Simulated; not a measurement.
# PtS6Fe, PBE with spin-orbit coupling: a self-consistent calculation at fixed positions

Program: an electronic-structure code (development build), plane waves with its own PAW datasets. The cell is a known structure type with other elements put in, at an estimated volume. It was generated, and needn't be a real material.

## Input

Lengths are in Å, energies in eV and positions fractional. Keys for the starting density, mixing and convergence are left out.

```yaml
crystal:
  lattice:
    - [2.887639, 5.001531, 0.0]
    - [-2.887639, 5.001531, 0.0]
    - [0.0, -3.334354, 5.34233]
  atoms:
    - { symbol: Pt, position: [0.0, 0.0, 0.0] }
    - { symbol: S, position: [0.234, 0.644, 0.745] }
    - { symbol: S, position: [0.867, 0.234, 0.745] }
    - { symbol: S, position: [0.644, 0.867, 0.745] }
    - { symbol: S, position: [0.766, 0.356, 0.255] }
    - { symbol: S, position: [0.133, 0.766, 0.255] }
    - { symbol: S, position: [0.356, 0.133, 0.255] }
    - { symbol: Fe, position: [0.5, 0.5, 0.5], spin: 4, spin_axis: [0.5, 0.86603, 0.0] }
kpoints:
  mp_grid: { grid: [4, 4, 4], shift: [0.0, 0.0, 0.5] }
magnetization:
  noncollinear: true
  spin_orbit: true
scf:
  occupations: { method: fermi_dirac }
hamiltonian:
  pseudopotentials: { kind: paw_fr }
  xc: pbe
basis:
  ecutwfc: 420
```

## Result

- Free energy: -22446.2466 eV per cell, -2805.7808 eV per atom (its zero depends on the PAW datasets)
- Energy extrapolated to zero smearing: -22446.1145 eV per cell
- Valence electrons: 70
- k-points at the start of the run: 32
- Spin: spinor wavefunctions
- Total spin moment of the cell: about (0.8, 1.5, 0.0) μB

Electrons near each atom are the smooth valence density's integral over a sphere (radii in Å: Pt 1.40, S 1.32, Fe 1.40). The spheres may overlap, only waves up to 11 Å⁻¹ are summed, and the values aren't ionic charges. The spin moments are the program's own, under a smooth weight round each atom that overlaps its neighbours', so an atom can show some of a neighbour's spin and they needn't add up to the total.

| Atom | Electrons | Spin moment (x, y, z), μB |
|---|---|---|
| Pt 1 | 18.02 | 0.01, 0.02, 0.00 |
| S 2 | 5.37 | 0.00, 0.01, 0.00 |
| S 3 | 5.37 | 0.00, 0.00, 0.00 |
| S 4 | 5.37 | 0.00, 0.00, 0.00 |
| S 5 | 5.37 | 0.00, 0.01, 0.00 |
| S 6 | 5.37 | 0.00, 0.00, 0.00 |
| S 7 | 5.37 | 0.00, 0.00, 0.00 |
| Fe 8 | 16.15 | 0.80, 1.40, 0.00 |

Long-wave Fourier components of the smooth valence density, as its integral over the cell times exp(-iG·r), in electrons:

| h k l | d, Å | Re | Im |
|---|---|---|---|
| 0 1 0 | 4.774 | 1.93 | 0.00 |
| 1 0 0 | 4.774 | 1.93 | 0.00 |
| 1 1 -1 | 4.774 | 1.93 | 0.00 |
| 0 1 -1 | 4.243 | 30.8 | 0.00 |
| 1 0 -1 | 4.243 | 30.8 | 0.00 |
| 1 1 0 | 4.243 | 30.8 | 0.00 |
| 0 1 1 | 3.127 | 19.8 | 0.00 |
| 1 0 1 | 3.127 | 19.8 | 0.00 |
| 1 1 -2 | 3.127 | 19.8 | 0.00 |
| 1 -1 0 | 2.888 | 15.0 | 0.00 |
| 1 2 -1 | 2.888 | 15.0 | 0.00 |
| 2 1 -1 | 2.888 | 15.0 | 0.00 |
| 0 1 -2 | 2.699 | -1.75 | 0.00 |
| 1 0 -2 | 2.699 | -1.75 | 0.00 |

This state isn't known to be the ground state.
